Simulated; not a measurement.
# Cs2WCl6Na, r2SCAN: a self-consistent calculation at fixed positions

Program: an electronic-structure code (development build), plane waves with its own PAW datasets. The cell is a known structure type with other elements put in, at an estimated volume. It was generated, and needn't be a real material.

## Input

Lengths are in Å, energies in eV and positions fractional. Keys for the starting density, mixing and convergence are left out.

```yaml
crystal:
  lattice:
    - [0.0, 5.181606, 5.181606]
    - [5.181606, 0.0, 5.181606]
    - [5.181606, 5.181606, 0.0]
  atoms:
    - { symbol: Cs, position: [0.75, 0.75, 0.75] }
    - { symbol: Cs, position: [0.25, 0.25, 0.25] }
    - { symbol: W, position: [0.5, 0.5, 0.5] }
    - { symbol: Cl, position: [0.26496, 0.73504, 0.73504] }
    - { symbol: Cl, position: [0.73504, 0.26496, 0.73504] }
    - { symbol: Cl, position: [0.73504, 0.26496, 0.26496] }
    - { symbol: Cl, position: [0.26496, 0.73504, 0.26496] }
    - { symbol: Cl, position: [0.73504, 0.73504, 0.26496] }
    - { symbol: Cl, position: [0.26496, 0.26496, 0.73504] }
    - { symbol: Na, position: [0.0, 0.0, 0.0] }
kpoints:
  mp_grid: { grid: [3, 3, 3], shift: [0.0, 0.0, 0.0] }
magnetization:
  spin_polarized: false
scf:
  occupations: { method: fermi_dirac }
  lower_state_search: "off"
hamiltonian:
  pseudopotentials: { kind: paw }
  xc: r2scan
basis:
  ecutwfc: 500
```

## Result

- Free energy: -29775.1458 eV per cell, -2977.5146 eV per atom (its zero depends on the PAW datasets)
- Energy extrapolated to zero smearing: -29774.9715 eV per cell
- Valence electrons: 83
- k-points at the start of the run: 4
- Spin: not polarised

Electrons near each atom are the smooth valence density's integral over a sphere (radii in Å: Cs 1.40, W 1.40, Cl 1.28, Na 1.40). The spheres may overlap, only waves up to 11 Å⁻¹ are summed, and the values aren't ionic charges.

| Atom | Electrons |
|---|---|
| Cs 1 | 6.68 |
| Cs 2 | 6.68 |
| W 3 | 12.33 |
| Cl 4 | 6.29 |
| Cl 5 | 6.29 |
| Cl 6 | 6.29 |
| Cl 7 | 6.29 |
| Cl 8 | 6.29 |
| Cl 9 | 6.29 |
| Na 10 | 8.26 |

Long-wave Fourier components of the smooth valence density, as its integral over the cell times exp(-iG·r), in electrons:

| h k l | d, Å | Re | Im |
|---|---|---|---|
| 0 0 1 | 5.983 | -6.87 | 0.00 |
| 0 1 0 | 5.983 | -6.87 | 0.00 |
| 1 0 0 | 5.983 | -6.87 | 0.00 |
| 1 1 1 | 5.983 | -6.87 | 0.00 |
| 0 1 1 | 5.182 | 18.2 | 0.00 |
| 1 0 1 | 5.182 | 18.2 | 0.00 |
| 1 1 0 | 5.182 | 18.2 | 0.00 |
| 0 1 -1 | 3.664 | 15.6 | 0.00 |
| 1 0 -1 | 3.664 | 15.6 | 0.00 |
| 1 1 2 | 3.664 | 15.6 | 0.00 |
| 1 2 1 | 3.664 | 15.6 | 0.00 |
| 1 -1 0 | 3.664 | 15.6 | 0.00 |
| 2 1 1 | 3.664 | 15.6 | 0.00 |
| 0 1 2 | 3.125 | -0.19 | 0.00 |

This state isn't known to be the ground state.
